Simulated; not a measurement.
# Lu2Sr2Cu2S6, a composed functional +U: a self-consistent calculation at fixed positions

Program: an electronic-structure code (development build), plane waves with its own PAW datasets. The cell is strained, with displaced atoms. It was generated, and needn't be a real material.

## Input

Lengths are in Å, energies in eV and positions fractional. Keys for the starting density, mixing and convergence are left out.

```yaml
crystal:
  lattice:
    - [3.998808, 0.014488, 0.054729]
    - [1.975417, -6.452305, 0.034508]
    - [-0.140223, 0.011055, -10.337639]
  atoms:
    - { symbol: Lu, position: [0.006788, 0.9992, 0.000861] }
    - { symbol: Lu, position: [0.994745, 0.993552, 0.495148] }
    - { symbol: Sr, position: [0.747594, 0.504509, 0.750496] }
    - { symbol: Sr, position: [0.255072, 0.501086, 0.248355] }
    - { symbol: Cu, position: [0.464967, 0.051544, 0.751868] }
    - { symbol: Cu, position: [0.52992, 0.947815, 0.248751] }
    - { symbol: S, position: [0.36477, 0.265438, 0.940527] }
    - { symbol: S, position: [0.642303, 0.725867, 0.439702] }
    - { symbol: S, position: [0.653053, 0.715121, 0.067384] }
    - { symbol: S, position: [0.368103, 0.260588, 0.567475] }
    - { symbol: S, position: [0.088268, 0.844169, 0.745692] }
    - { symbol: S, position: [0.931685, 0.153224, 0.254398] }
kpoints:
  mp_grid: { grid: [5, 3, 2], shift: [0.5, 0.0, 0.0] }
magnetization:
  spin_polarized: false
scf:
  occupations: { method: fermi_dirac }
  lower_state_search: "off"
hamiltonian:
  pseudopotentials: { kind: paw }
  xc: { exchange: { b88: 0.68, rpbe: 0.32 }, correlation: pbesol }
  hubbard: { projectors: atomic, sites: [{ species: Cu, l: d, u_eff: 2.52 }] }
basis:
  ecutwfc: 420
```

## Result

- Free energy: -55417.9800 eV per cell, -4618.1650 eV per atom (its zero depends on the PAW datasets)
- Energy extrapolated to zero smearing: -55417.9800 eV per cell
- Valence electrons: 144
- k-points at the start of the run: 16
- Spin: not polarised

Electrons near each atom are the smooth valence density's integral over a sphere (radii in Å: Lu 1.40, Sr 1.40, Cu 1.40, S 1.32). The spheres may overlap, only waves up to 11 Å⁻¹ are summed, and the values aren't ionic charges.

| Atom | Electrons |
|---|---|
| Lu 1 | 22.77 |
| Lu 2 | 22.83 |
| Sr 3 | 7.99 |
| Sr 4 | 8.00 |
| Cu 5 | 18.67 |
| Cu 6 | 18.62 |
| S 7 | 5.40 |
| S 8 | 5.40 |
| S 9 | 5.37 |
| S 10 | 5.40 |
| S 11 | 5.46 |
| S 12 | 5.47 |

Eigenvalues of the Hubbard occupation matrices (for one spin):

- Cu 5 3d: 0.98 0.99 0.99 0.99 0.99
- Cu 6 3d: 0.99 0.99 0.99 0.99 0.99

Long-wave Fourier components of the smooth valence density, as its integral over the cell times exp(-iG·r), in electrons:

| h k l | d, Å | Re | Im |
|---|---|---|---|
| 0 0 1 | 10.335 | 0.18 | -0.88 |
| 0 1 0 | 6.459 | 65.7 | 1.28 |
| 0 1 -1 | 5.483 | -10.8 | -0.59 |
| 0 1 1 | 5.472 | 10.2 | -1.40 |
| 0 0 2 | 5.167 | -2.30 | 0.47 |
| 0 1 -2 | 4.040 | 14.7 | -0.93 |
| 0 1 2 | 4.030 | 15.5 | 1.84 |
| 1 0 0 | 3.827 | 4.05 | -0.69 |
| 1 1 0 | 3.811 | 3.32 | -0.31 |
| 1 0 -1 | 3.619 | -3.07 | -0.62 |
| 1 1 -1 | 3.607 | -0.54 | -1.06 |
| 1 0 1 | 3.559 | 2.51 | -2.35 |
| 1 1 1 | 3.545 | -0.30 | -2.78 |
| 0 0 3 | 3.445 | -0.49 | -2.02 |

This state isn't known to be the ground state.
